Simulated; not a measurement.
# Ge16Mo8, r2SCAN: a self-consistent calculation at fixed positions

Program: an electronic-structure code (development build), plane waves with its own PAW datasets. The cell is a crystal's, with a point defect. It was generated, and needn't be a real material.

## Input

Lengths are in Å, energies in eV and positions fractional. Keys for the starting density, mixing and convergence are left out.

```yaml
crystal:
  lattice:
    - [6.326012, -0.020285, 0.00338]
    - [-0.022072, 6.942038, 0.010241]
    - [0.004574, 0.012734, 8.613704]
  atoms:
    - { symbol: Ge, position: [0.891399, 0.127521, 0.058333] }
    - { symbol: Ge, position: [0.847188, 0.623195, 0.056696] }
    - { symbol: Ge, position: [0.673644, 0.357373, 0.507833] }
    - { symbol: Ge, position: [0.657813, 0.819581, 0.557502] }
    - { symbol: Ge, position: [0.379047, 0.109781, 0.472548] }
    - { symbol: Ge, position: [0.37221, 0.618457, 0.493476] }
    - { symbol: Ge, position: [0.167006, 0.426646, 0.949911] }
    - { symbol: Mo, position: [0.147764, 0.884818, 0.928497] }
    - { symbol: Mo, position: [0.231294, 0.141427, 0.174166] }
    - { symbol: Mo, position: [0.240113, 0.632441, 0.145837] }
    - { symbol: Ge, position: [0.245968, 0.382641, 0.636812] }
    - { symbol: Mo, position: [0.261653, 0.883743, 0.663532] }
    - { symbol: Mo, position: [0.797039, 0.132567, 0.32409] }
    - { symbol: Mo, position: [0.717567, 0.618572, 0.313444] }
    - { symbol: Mo, position: [0.750401, 0.387894, 0.849989] }
    - { symbol: Mo, position: [0.767701, 0.874767, 0.829889] }
    - { symbol: Ge, position: [0.919858, 0.078639, 0.62582] }
    - { symbol: Ge, position: [0.910819, 0.612463, 0.670037] }
    - { symbol: Ge, position: [0.555111, 0.375187, 0.182966] }
    - { symbol: Ge, position: [0.552439, 0.86661, 0.133243] }
    - { symbol: Ge, position: [0.44531, 0.159198, 0.881266] }
    - { symbol: Ge, position: [0.436437, 0.640084, 0.872853] }
    - { symbol: Ge, position: [0.061945, 0.411213, 0.354556] }
    - { symbol: Ge, position: [0.091207, 0.88622, 0.416565] }
kpoints:
  mp_grid: { grid: [3, 3, 2], shift: [0.5, 0.5, 0.0] }
magnetization:
  spin_polarized: false
scf:
  occupations: { method: fermi_dirac, width: 0.0302 }
  lower_state_search: "off"
hamiltonian:
  pseudopotentials: { kind: paw }
  xc: r2scan
basis:
  ecutwfc: 500
```

## Result

- Free energy: -108575.6374 eV per cell, -4523.9849 eV per atom (its zero depends on the PAW datasets)
- Energy extrapolated to zero smearing: -108575.6242 eV per cell
- Valence electrons: 336
- k-points at the start of the run: 10
- Spin: not polarised

Electrons near each atom are the smooth valence density's integral over a sphere (radii in Å: Ge 1.40, Mo 1.40). The spheres may overlap, only waves up to 11 Å⁻¹ are summed, and the values aren't ionic charges.

| Atom | Electrons |
|---|---|
| Ge 1 | 13.48 |
| Ge 2 | 13.55 |
| Ge 3 | 13.44 |
| Ge 4 | 13.55 |
| Ge 5 | 13.40 |
| Ge 6 | 13.61 |
| Ge 7 | 13.52 |
| Mo 8 | 13.08 |
| Mo 9 | 12.73 |
| Mo 10 | 13.01 |
| Ge 11 | 13.22 |
| Mo 12 | 13.21 |
| Mo 13 | 12.94 |
| Mo 14 | 13.17 |
| Mo 15 | 12.83 |
| Mo 16 | 12.98 |
| Ge 17 | 13.36 |
| Ge 18 | 13.39 |
| Ge 19 | 13.37 |
| Ge 20 | 13.18 |
| Ge 21 | 13.12 |
| Ge 22 | 13.36 |
| Ge 23 | 13.22 |
| Ge 24 | 13.41 |

Long-wave Fourier components of the smooth valence density, as its integral over the cell times exp(-iG·r), in electrons:

| h k l | d, Å | Re | Im |
|---|---|---|---|
| 0 0 1 | 8.614 | -3.36 | 0.97 |
| 0 1 0 | 6.942 | -8.32 | 6.93 |
| 1 0 0 | 6.326 | 0.69 | 0.84 |
| 0 1 1 | 5.413 | -19.4 | 7.17 |
| 0 1 -1 | 5.397 | 8.86 | -3.77 |
| 1 0 1 | 5.101 | 5.08 | 1.08 |
| 1 0 -1 | 5.096 | -3.62 | -2.98 |
| 1 -1 0 | 4.691 | 7.35 | 1.15 |
| 1 1 0 | 4.661 | 5.40 | -5.37 |
| 0 0 2 | 4.307 | 26.0 | -6.12 |
| 1 -1 -1 | 4.122 | -5.61 | 1.98 |
| 1 -1 1 | 4.117 | -1.31 | 5.40 |
| 1 1 1 | 4.104 | -15.8 | 0.18 |
| 1 1 -1 | 4.095 | 2.90 | 7.61 |

This state isn't known to be the ground state.
